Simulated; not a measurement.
# SnH6K2O6, r2SCAN: a self-consistent calculation at fixed positions

Program: an electronic-structure code (development build), plane waves with its own PAW datasets. The cell is disordered. It was generated, and needn't be a real material.

## Input

Lengths are in Å, energies in eV and positions fractional. Keys for the starting density, mixing and convergence are left out.

```yaml
crystal:
  lattice:
    - [5.576238, -0.870766, 0.298243]
    - [-0.649938, 5.08546, 1.106804]
    - [-0.167265, -0.744466, 6.071184]
  atoms:
    - { symbol: Sn, position: [0.591907, 0.179113, 0.252933] }
    - { symbol: H, position: [0.751361, 0.937423, 0.541186] }
    - { symbol: H, position: [0.947736, 0.482302, 0.013401] }
    - { symbol: H, position: [0.665349, 0.809966, 0.369604] }
    - { symbol: H, position: [0.611082, 0.563523, 0.316329] }
    - { symbol: H, position: [0.080308, 0.881579, 0.702423] }
    - { symbol: H, position: [0.734783, 0.964993, 0.815526] }
    - { symbol: K, position: [0.984389, 0.407056, 0.60875] }
    - { symbol: K, position: [0.047694, 0.956855, 0.103419] }
    - { symbol: O, position: [0.506887, 0.022792, 0.628229] }
    - { symbol: O, position: [0.471886, 0.354458, 0.675286] }
    - { symbol: O, position: [0.684038, 0.645273, 0.877134] }
    - { symbol: O, position: [0.331946, 0.462469, 0.255824] }
    - { symbol: O, position: [0.34593, 0.495955, 0.908499] }
    - { symbol: O, position: [0.517782, 0.769291, 0.095035] }
kpoints:
  mp_grid: { grid: [4, 4, 3], shift: [0.5, 0.5, 0.0] }
magnetization:
  spin_polarized: false
scf:
  occupations: { method: fermi_dirac }
  lower_state_search: "off"
hamiltonian:
  pseudopotentials: { kind: paw }
  xc: r2scan
basis:
  ecutwfc: 500
```

## Result

- Free energy: -12603.0416 eV per cell, -840.2028 eV per atom (its zero depends on the PAW datasets)
- Energy extrapolated to zero smearing: -12602.9262 eV per cell
- Valence electrons: 74
- k-points at the start of the run: 24
- Spin: not polarised

Electrons near each atom are the smooth valence density's integral over a sphere (radii in Å: Sn 1.40, H 0.66, K 1.40, O 0.95). The spheres may overlap, only waves up to 11 Å⁻¹ are summed, and the values aren't ionic charges.

| Atom | Electrons |
|---|---|
| Sn 1 | 12.07 |
| H 2 | 0.50 |
| H 3 | 0.50 |
| H 4 | 0.58 |
| H 5 | 0.52 |
| H 6 | 0.51 |
| H 7 | 0.43 |
| K 8 | 7.89 |
| K 9 | 7.88 |
| O 10 | 5.37 |
| O 11 | 5.29 |
| O 12 | 5.30 |
| O 13 | 5.41 |
| O 14 | 5.28 |
| O 15 | 5.38 |

Long-wave Fourier components of the smooth valence density, as its integral over the cell times exp(-iG·r), in electrons:

| h k l | d, Å | Re | Im |
|---|---|---|---|
| 0 0 1 | 6.076 | 5.71 | -3.92 |
| 1 0 0 | 5.442 | -19.2 | 3.09 |
| 0 1 0 | 5.033 | -4.77 | -6.70 |
| 1 -1 0 | 4.311 | 2.13 | 2.88 |
| 1 0 1 | 4.206 | -0.87 | 2.28 |
| 0 1 1 | 4.104 | -3.06 | 3.53 |
| 1 0 -1 | 3.917 | -1.03 | -6.17 |
| 0 1 -1 | 3.682 | 2.31 | 20.0 |
| 1 -1 -1 | 3.580 | 13.5 | 0.45 |
| 1 -1 1 | 3.455 | 13.3 | 5.10 |
| 1 1 0 | 3.285 | -0.41 | 10.1 |
| 1 1 1 | 3.040 | 15.6 | -11.8 |
| 0 0 2 | 3.038 | -9.65 | -12.4 |
| 1 1 -1 | 2.760 | 0.94 | 3.74 |

This state isn't known to be the ground state.
